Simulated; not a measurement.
# Pr2Ge3Zn6, r2SCAN: a self-consistent calculation at fixed positions

Program: an electronic-structure code (development build), plane waves with its own PAW datasets. The cell is a slab in vacuum. It was generated, and needn't be a real material.

## Input

Lengths are in Å, energies in eV and positions fractional. Keys for the starting density, mixing and convergence are left out.

```yaml
crystal:
  lattice:
    - [7.627348, 0.0, 0.0]
    - [0.032425, -4.227293, 0.0]
    - [0.0, 0.0, 23.27393706]
  atoms:
    - { symbol: Pr, position: [0.022893, 0.892662, 0.5224822] }
    - { symbol: Pr, position: [0.541038, 0.935381, 0.43284005] }
    - { symbol: Ge, position: [0.922365, 0.346164, 0.63044093] }
    - { symbol: Ge, position: [0.370072, 0.566647, 0.51194183] }
    - { symbol: Ge, position: [0.835094, 0.454922, 0.45990176] }
    - { symbol: Zn, position: [0.266543, 0.511186, 0.63478461] }
    - { symbol: Zn, position: [0.241556, 0.502965, 0.43285541] }
    - { symbol: Zn, position: [0.670205, 0.540205, 0.54191907] }
    - { symbol: Zn, position: [0.699147, 0.008427, 0.62890967] }
    - { symbol: Zn, position: [0.470561, 0.99827, 0.57784218] }
    - { symbol: Zn, position: [0.941944, 0.004535, 0.36521539] }
kpoints:
  mp_grid: { grid: [3, 4, 1], shift: [0.0, 0.0, 0.0] }
magnetization:
  spin_polarized: false
scf:
  occupations: { method: gaussian, width: 0.0861 }
  lower_state_search: standard
hamiltonian:
  pseudopotentials: { kind: paw }
  xc: r2scan
efield:
  axis: 3
  dipole_correction: true
basis:
  ecutwfc: 500
```

## Result

- Free energy: -46752.9130 eV per cell, -4250.2648 eV per atom (its zero depends on the PAW datasets)
- Energy extrapolated to zero smearing: -46752.8627 eV per cell
- Valence electrons: 140
- k-points at the start of the run: 7
- Spin: not polarised

Electrons near each atom are the smooth valence density's integral over a sphere (radii in Å: Pr 1.40, Ge 1.40, Zn 1.40). The spheres may overlap, only waves up to 11 Å⁻¹ are summed, and the values aren't ionic charges.

| Atom | Electrons |
|---|---|
| Pr 1 | 10.39 |
| Pr 2 | 10.40 |
| Ge 3 | 12.81 |
| Ge 4 | 13.43 |
| Ge 5 | 13.08 |
| Zn 6 | 10.87 |
| Zn 7 | 11.44 |
| Zn 8 | 11.45 |
| Zn 9 | 11.47 |
| Zn 10 | 11.47 |
| Zn 11 | 10.83 |

Long-wave Fourier components of the smooth valence density, as the integral over the cell of the density times exp(-iG·r), in electrons:

| h k l | d, Å | Re | Im |
|---|---|---|---|
| 0 0 1 | 23.274 | -118 | 16.8 |
| 0 0 2 | 11.637 | 65.0 | -21.8 |
| 0 0 3 | 7.758 | -11.2 | 11.9 |
| 1 0 0 | 7.627 | -0.36 | 9.23 |
| 1 0 1 | 7.248 | 1.91 | -12.8 |
| 1 0 -1 | 7.248 | 6.24 | -0.49 |
| 1 0 2 | 6.379 | -7.73 | 10.2 |
| 1 0 -2 | 6.379 | -15.6 | -8.97 |
| 0 0 4 | 5.819 | -17.7 | 5.68 |
| 1 0 3 | 5.439 | 10.8 | -4.57 |
| 1 0 -3 | 5.439 | 20.2 | 14.3 |
| 0 0 5 | 4.655 | 16.0 | -18.9 |
| 1 0 4 | 4.626 | -6.62 | 0.44 |
| 1 0 -4 | 4.626 | -14.0 | -13.4 |

This state isn't known to be the ground state. Spin polarisation was switched off, and a magnetic state may lie much lower.
